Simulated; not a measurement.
# Tb2Al4Ge4, r2SCAN +U: a self-consistent calculation at fixed positions

Program: an electronic-structure code (development build), plane waves with its own PAW datasets. The cell matches entry 1537022 of the Crystallography Open Database, at 1.028 times its volume per atom.

## Input

Lengths are in Å, energies in eV and positions fractional. Keys for the starting density, mixing and convergence are left out.

```yaml
crystal:
  lattice:
    - [4.27792602, 0.0, 0.0]
    - [-2.13896301, 3.70479699, 0.0]
    - [0.0, 0.0, 13.447506]
  atoms:
    - { symbol: Tb, position: [0.0, 0.0, 0.0] }
    - { symbol: Tb, position: [0.0, 0.0, 0.5] }
    - { symbol: Al, position: [0.3333, 0.6667, 0.3219] }
    - { symbol: Al, position: [0.3333, 0.6667, 0.8219] }
    - { symbol: Al, position: [0.6667, 0.3333, 0.1781] }
    - { symbol: Al, position: [0.6667, 0.3333, 0.6781] }
    - { symbol: Ge, position: [0.3333, 0.6667, 0.12925] }
    - { symbol: Ge, position: [0.3333, 0.6667, 0.62925] }
    - { symbol: Ge, position: [0.6667, 0.3333, 0.37075] }
    - { symbol: Ge, position: [0.6667, 0.3333, 0.87075] }
kpoints:
  mp_grid: { grid: [5, 5, 2], shift: [0.0, 0.0, 0.0] }
magnetization:
  spin_polarized: true
scf:
  occupations: { method: fermi_dirac }
hamiltonian:
  pseudopotentials: { kind: paw }
  xc: r2scan
  hubbard:
    projectors: all-electron-ortho-atomic
    sites: [{ species: Tb, l: f, u_eff: 5.01 }]
basis:
  ecutwfc: 500
```

## Result

- Free energy: -39291.7043 eV per cell, -3929.1704 eV per atom (its zero depends on the PAW datasets)
- Energy extrapolated to zero smearing: -39291.6661 eV per cell
- Valence electrons: 106
- k-points at the start of the run: 26 (the crystal's symmetry wasn't imposed)
- Spin: collinear
- Total spin moment of the cell: about 12.3 μB

Electrons near each atom are the smooth valence density's integral over a sphere (radii in Å: Tb 1.40, Al 1.40, Ge 1.40). The spheres may overlap, only waves up to 11 Å⁻¹ are summed, and the values aren't ionic charges. The spin moments are the program's own, from other spheres that don't overlap.

| Atom | Electrons | Spin moment, μB |
|---|---|---|
| Tb 1 | 16.67 | 6.12 |
| Tb 2 | 16.67 | 6.12 |
| Al 3 | 2.12 | -0.01 |
| Al 4 | 2.12 | -0.01 |
| Al 5 | 2.12 | -0.01 |
| Al 6 | 2.12 | -0.01 |
| Ge 7 | 13.24 | -0.03 |
| Ge 8 | 13.24 | -0.03 |
| Ge 9 | 13.24 | -0.03 |
| Ge 10 | 13.24 | -0.03 |

Long-wave Fourier components of the smooth valence density, as its integral over the cell times exp(-iG·r), in electrons:

| h k l | d, Å | Re | Im |
|---|---|---|---|
| 0 0 2 | 6.724 | 25.4 | 0.00 |
| 0 1 0 | 3.705 | 2.79 | 0.00 |
| 1 0 0 | 3.705 | 2.79 | 0.00 |
| 1 -1 0 | 3.705 | 2.76 | 0.00 |
| 0 0 4 | 3.362 | -17.1 | 0.00 |
| 0 1 2 | 3.245 | 59.5 | 0.00 |
| 0 1 -2 | 3.245 | -7.37 | 0.00 |
| 1 0 2 | 3.245 | -7.37 | 0.00 |
| 1 0 -2 | 3.245 | 59.5 | 0.00 |
| 1 -1 2 | 3.245 | 59.5 | 0.00 |
| 1 -1 -2 | 3.245 | -7.35 | 0.00 |
| 0 1 4 | 2.490 | 33.7 | 0.00 |
| 0 1 -4 | 2.490 | 39.5 | 0.00 |
| 1 0 4 | 2.490 | 39.5 | 0.00 |

This state isn't known to be the ground state. An open f shell has many self-consistent states, and a run often ends in a higher one.
